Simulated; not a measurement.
# Br4Se2, r2SCAN: a self-consistent calculation at fixed positions

Program: an electronic-structure code (development build), plane waves with its own PAW datasets. The cell is a known structure type with other elements put in, at an estimated volume. It was generated, and needn't be a real material.

## Input

Lengths are in Å, energies in eV and positions fractional. Keys for the starting density, mixing and convergence are left out.

```yaml
crystal:
  lattice:
    - [0.0, 0.0, 5.914587]
    - [5.980217, 0.0, 0.0]
    - [2.990108, 5.548532, -2.957294]
  atoms:
    - { symbol: Br, position: [0.11171, 0.09529, 0.22342] }
    - { symbol: Br, position: [0.88829, 0.90471, 0.77658] }
    - { symbol: Br, position: [0.38829, 0.31871, 0.77658] }
    - { symbol: Br, position: [0.61171, 0.68129, 0.22342] }
    - { symbol: Se, position: [0.25, 0.0, 0.0] }
    - { symbol: Se, position: [0.75, 0.0, 0.0] }
kpoints:
  mp_grid: { grid: [4, 4, 3], shift: [0.0, 0.0, 0.5] }
magnetization:
  spin_polarized: false
scf:
  occupations: { method: fermi_dirac }
  lower_state_search: "off"
hamiltonian:
  pseudopotentials: { kind: paw }
  xc: r2scan
basis:
  ecutwfc: 500
```

## Result

- Free energy: -22117.4515 eV per cell, -3686.2419 eV per atom (its zero depends on the PAW datasets)
- Energy extrapolated to zero smearing: -22117.3910 eV per cell
- Valence electrons: 60
- k-points at the start of the run: 26
- Spin: not polarised

Electrons near each atom are the smooth valence density's integral over a sphere (radii in Å: Br 1.40, Se 1.40). The spheres may overlap, only waves up to 11 Å⁻¹ are summed, and the values aren't ionic charges.

| Atom | Electrons |
|---|---|
| Br 1 | 6.29 |
| Br 2 | 6.29 |
| Br 3 | 6.29 |
| Br 4 | 6.29 |
| Se 5 | 15.56 |
| Se 6 | 15.56 |

Long-wave Fourier components of the smooth valence density, as its integral over the cell times exp(-iG·r), in electrons:

| h k l | d, Å | Re | Im |
|---|---|---|---|
| 0 0 1 | 5.548 | 31.5 | 0.00 |
| 0 1 0 | 5.264 | 31.7 | 0.00 |
| 0 1 1 | 5.264 | 31.7 | 0.00 |
| 1 1 -1 | 3.351 | 12.7 | 0.00 |
| 1 -1 0 | 3.351 | 12.7 | 0.00 |
| 1 -1 -2 | 3.351 | -12.7 | 0.00 |
| 1 1 1 | 3.351 | -12.7 | 0.00 |
| 0 1 2 | 3.146 | 20.4 | 0.00 |
| 0 1 -1 | 3.146 | 20.4 | 0.00 |
| 0 2 1 | 2.990 | 12.0 | 0.00 |
| 2 0 -1 | 2.957 | -10.6 | 0.00 |
| 0 0 2 | 2.774 | 11.5 | 0.00 |
| 0 2 0 | 2.632 | 18.4 | 0.00 |
| 0 2 2 | 2.632 | 18.4 | 0.00 |

This state isn't known to be the ground state.
